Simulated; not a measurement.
# AlF3, a composed functional: a self-consistent calculation at fixed positions

Program: an electronic-structure code (development build), plane waves with its own PAW datasets. The system is an isolated atom, molecule or cluster in a periodic box.

## Input

Lengths are in Å, energies in eV and positions fractional. Keys for the starting density, mixing and convergence are left out.

```yaml
crystal:
  lattice:
    - [11.252625, 0.0, 0.0]
    - [0.0, 12.524078, 0.0]
    - [0.0, 0.0, 12.592523]
  atoms:
    - { symbol: Al, position: [0.550868648, 0.533212595, 0.523356012] }
    - { symbol: F, position: [0.449131352, 0.596464782, 0.598658132] }
    - { symbol: F, position: [0.534426053, 0.576267898, 0.401341868] }
    - { symbol: F, position: [0.506938414, 0.403535218, 0.514879323] }
kpoints:
  mp_grid: { grid: [1, 1, 1], shift: [0.0, 0.0, 0.0] }
magnetization:
  spin_polarized: false
scf:
  occupations: { method: fermi_dirac }
  lower_state_search: "off"
hamiltonian:
  pseudopotentials: { kind: paw }
  xc: { exchange: r2scan, correlation: pbe }
basis:
  ecutwfc: 500
```

## Result

- Free energy: -2971.8813 eV per cell, -742.9703 eV per atom (its zero depends on the PAW datasets)
- Energy extrapolated to zero smearing: -2971.8813 eV per cell
- Valence electrons: 24
- k-points at the start of the run: 1
- Spin: not polarised

Electrons near each atom are the smooth valence density's integral over a sphere (radii in Å: Al 1.40, F 0.96). The spheres may overlap, only waves up to 11 Å⁻¹ are summed, and the values aren't ionic charges.

| Atom | Electrons |
|---|---|
| Al 1 | 4.39 |
| F 2 | 6.77 |
| F 3 | 6.80 |
| F 4 | 6.77 |

Long-wave Fourier components of the smooth valence density, as its integral over the cell times exp(-iG·r), in electrons:

| h k l | d, Å | Re | Im |
|---|---|---|---|
| 0 0 1 | 12.592 | -20.7 | 0.88 |
| 0 1 0 | 12.524 | -20.0 | 3.67 |
| 1 0 0 | 11.253 | -22.8 | 0.00 |
| 0 1 1 | 8.880 | 17.1 | -2.68 |
| 0 1 -1 | 8.880 | 17.3 | -1.78 |
| 1 0 1 | 8.391 | 21.9 | -0.85 |
| 1 0 -1 | 8.391 | 17.6 | 0.65 |
| 1 1 0 | 8.370 | 19.7 | -3.42 |
| 1 -1 0 | 8.370 | 18.3 | 3.17 |
| 1 1 1 | 6.971 | -18.8 | 3.64 |
| 1 1 -1 | 6.971 | -15.2 | 0.62 |
| 1 -1 1 | 6.971 | -17.7 | -2.55 |
| 1 -1 -1 | 6.971 | -14.0 | -0.97 |
| 0 0 2 | 6.296 | 12.5 | -1.57 |

This state isn't known to be the ground state.
